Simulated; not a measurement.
# Pr2Mo2Ge6, PBE: a self-consistent calculation at fixed positions

Program: an electronic-structure code (development build), plane waves with its own PAW datasets. The cell is a known structure type with other elements put in, then strained and with its atoms displaced. It was generated, and needn't be a real material.

## Input

Lengths are in Å, energies in eV and positions fractional. Keys for the starting density, mixing and convergence are left out.

```yaml
crystal:
  lattice:
    - [3.234393, 5.445347, -0.007218]
    - [-3.063379, 5.346611, -0.073532]
    - [0.061588, -0.043298, 5.841495]
  atoms:
    - { symbol: Pr, position: [0.328658, 0.27531, 0.772832] }
    - { symbol: Pr, position: [0.729548, 0.644059, 0.228619] }
    - { symbol: Mo, position: [0.027985, 0.002792, 0.016527] }
    - { symbol: Mo, position: [0.958874, 0.049101, 0.528743] }
    - { symbol: Ge, position: [0.176425, 0.210312, 0.270553] }
    - { symbol: Ge, position: [0.818368, 0.415463, 0.731523] }
    - { symbol: Ge, position: [0.540206, 0.246158, 0.249524] }
    - { symbol: Ge, position: [0.801088, 0.810771, 0.775091] }
    - { symbol: Ge, position: [0.219348, 0.587014, 0.271852] }
    - { symbol: Ge, position: [0.383132, 0.814422, 0.780479] }
kpoints:
  mp_grid: { grid: [3, 4, 3], shift: [0.0, 0.0, 0.0] }
magnetization:
  spin_polarized: false
scf:
  occupations: { method: fermi_dirac }
  lower_state_search: "off"
hamiltonian:
  pseudopotentials: { kind: paw }
  xc: pbe
basis:
  ecutwfc: 420
```

## Result

- Free energy: -49551.2414 eV per cell, -4955.1241 eV per atom (its zero depends on the PAW datasets)
- Energy extrapolated to zero smearing: -49550.8149 eV per cell
- Valence electrons: 138
- k-points at the start of the run: 19
- Spin: not polarised

Electrons near each atom are the smooth valence density's integral over a sphere (radii in Å: Pr 1.40, Mo 1.40, Ge 1.40). The spheres may overlap, only waves up to 11 Å⁻¹ are summed, and the values aren't ionic charges.

| Atom | Electrons |
|---|---|
| Pr 1 | 10.53 |
| Pr 2 | 10.47 |
| Mo 3 | 12.73 |
| Mo 4 | 12.75 |
| Ge 5 | 13.42 |
| Ge 6 | 13.40 |
| Ge 7 | 13.40 |
| Ge 8 | 13.22 |
| Ge 9 | 13.39 |
| Ge 10 | 13.24 |

Long-wave Fourier components of the smooth valence density, as its integral over the cell times exp(-iG·r), in electrons:

| h k l | d, Å | Re | Im |
|---|---|---|---|
| 0 0 1 | 5.840 | 2.57 | 0.67 |
| 1 0 0 | 5.513 | 12.5 | -3.38 |
| 1 1 0 | 5.394 | 1.82 | -4.27 |
| 0 1 0 | 5.363 | 6.64 | -7.03 |
| 1 0 1 | 4.031 | -20.2 | -0.67 |
| 0 1 -1 | 4.002 | 19.8 | -2.30 |
| 1 1 -1 | 3.993 | -19.9 | 0.11 |
| 1 0 -1 | 3.987 | 14.3 | -4.00 |
| 1 1 1 | 3.932 | 16.0 | -3.18 |
| 0 1 1 | 3.900 | -13.3 | 16.7 |
| 2 1 0 | 3.166 | 13.9 | -12.7 |
| 1 -1 0 | 3.147 | 18.5 | -3.11 |
| 1 2 0 | 3.080 | 14.1 | -1.03 |
| 0 0 2 | 2.920 | -50.9 | 5.10 |

This state isn't known to be the ground state.
